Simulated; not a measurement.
# Os2O4, PBEsol +U: a self-consistent calculation at fixed positions

Program: an electronic-structure code (development build), plane waves with its own PAW datasets. The cell is a known structure type with other elements put in, at an estimated volume. It was generated, and needn't be a real material.

## Input

Lengths are in Å, energies in eV and positions fractional. Keys for the starting density, mixing and convergence are left out.

```yaml
crystal:
  lattice:
    - [4.55101231, 0.0, 0.0]
    - [0.0, 4.55101231, 0.0]
    - [0.0, 0.0, 2.99161557]
  atoms:
    - { symbol: Os, position: [0.0, 0.0, 0.0], spin: 4.0 }
    - { symbol: Os, position: [0.5, 0.5, 0.5], spin: 4.0 }
    - { symbol: O, position: [0.304, 0.304, 0.0] }
    - { symbol: O, position: [0.696, 0.696, 0.0] }
    - { symbol: O, position: [0.804, 0.196, 0.5] }
    - { symbol: O, position: [0.196, 0.804, 0.5] }
kpoints:
  mp_grid: { grid: [4, 4, 6], shift: [0.0, 0.0, 0.5] }
magnetization:
  spin_polarized: true
scf:
  occupations: { method: fermi_dirac }
hamiltonian:
  pseudopotentials: { kind: paw }
  xc: pbesol
  hubbard:
    projectors: all-electron-ortho-atomic
    sites: [{ species: Os, l: d, u_eff: 2.97 }]
basis:
  ecutwfc: 420
```

## Result

- Free energy: -24735.3441 eV per cell, -4122.5573 eV per atom (its zero depends on the PAW datasets)
- Energy extrapolated to zero smearing: -24735.3280 eV per cell
- Valence electrons: 56
- k-points at the start of the run: 48 (the crystal's symmetry wasn't imposed)
- Spin: collinear
- Total spin moment of the cell: about 0.0 μB

Electrons near each atom are the smooth valence density's integral over a sphere (radii in Å: Os 1.40, O 0.95). The spheres may overlap, only waves up to 11 Å⁻¹ are summed, and the values aren't ionic charges. The spin moments are the program's own, from other spheres that don't overlap.

| Atom | Electrons | Spin moment, μB |
|---|---|---|
| Os 1 | 15.71 | 0.72 |
| Os 2 | 15.71 | -0.72 |
| O 3 | 5.84 | -0.02 |
| O 4 | 5.84 | -0.02 |
| O 5 | 5.84 | 0.02 |
| O 6 | 5.84 | 0.02 |

Long-wave Fourier components of the smooth valence density, as its integral over the cell times exp(-iG·r), in electrons:

| h k l | d, Å | Re | Im |
|---|---|---|---|
| 1 1 0 | 3.218 | 21.1 | 0.00 |
| 1 -1 0 | 3.218 | 21.1 | 0.00 |
| 0 1 1 | 2.500 | 9.45 | 0.00 |
| 0 1 -1 | 2.500 | 9.45 | 0.00 |
| 1 0 1 | 2.500 | 9.45 | 0.00 |
| 1 0 -1 | 2.500 | 9.45 | 0.00 |
| 0 2 0 | 2.276 | 1.96 | 0.00 |
| 2 0 0 | 2.276 | 1.96 | 0.00 |
| 1 1 1 | 2.191 | -11.8 | 0.00 |
| 1 1 -1 | 2.191 | -11.8 | 0.00 |
| 1 -1 1 | 2.191 | 11.8 | 0.00 |
| 1 -1 -1 | 2.191 | 11.8 | 0.00 |
| 1 2 0 | 2.035 | 7.46 | 0.00 |
| 1 -2 0 | 2.035 | -7.46 | 0.00 |

This state isn't known to be the ground state.
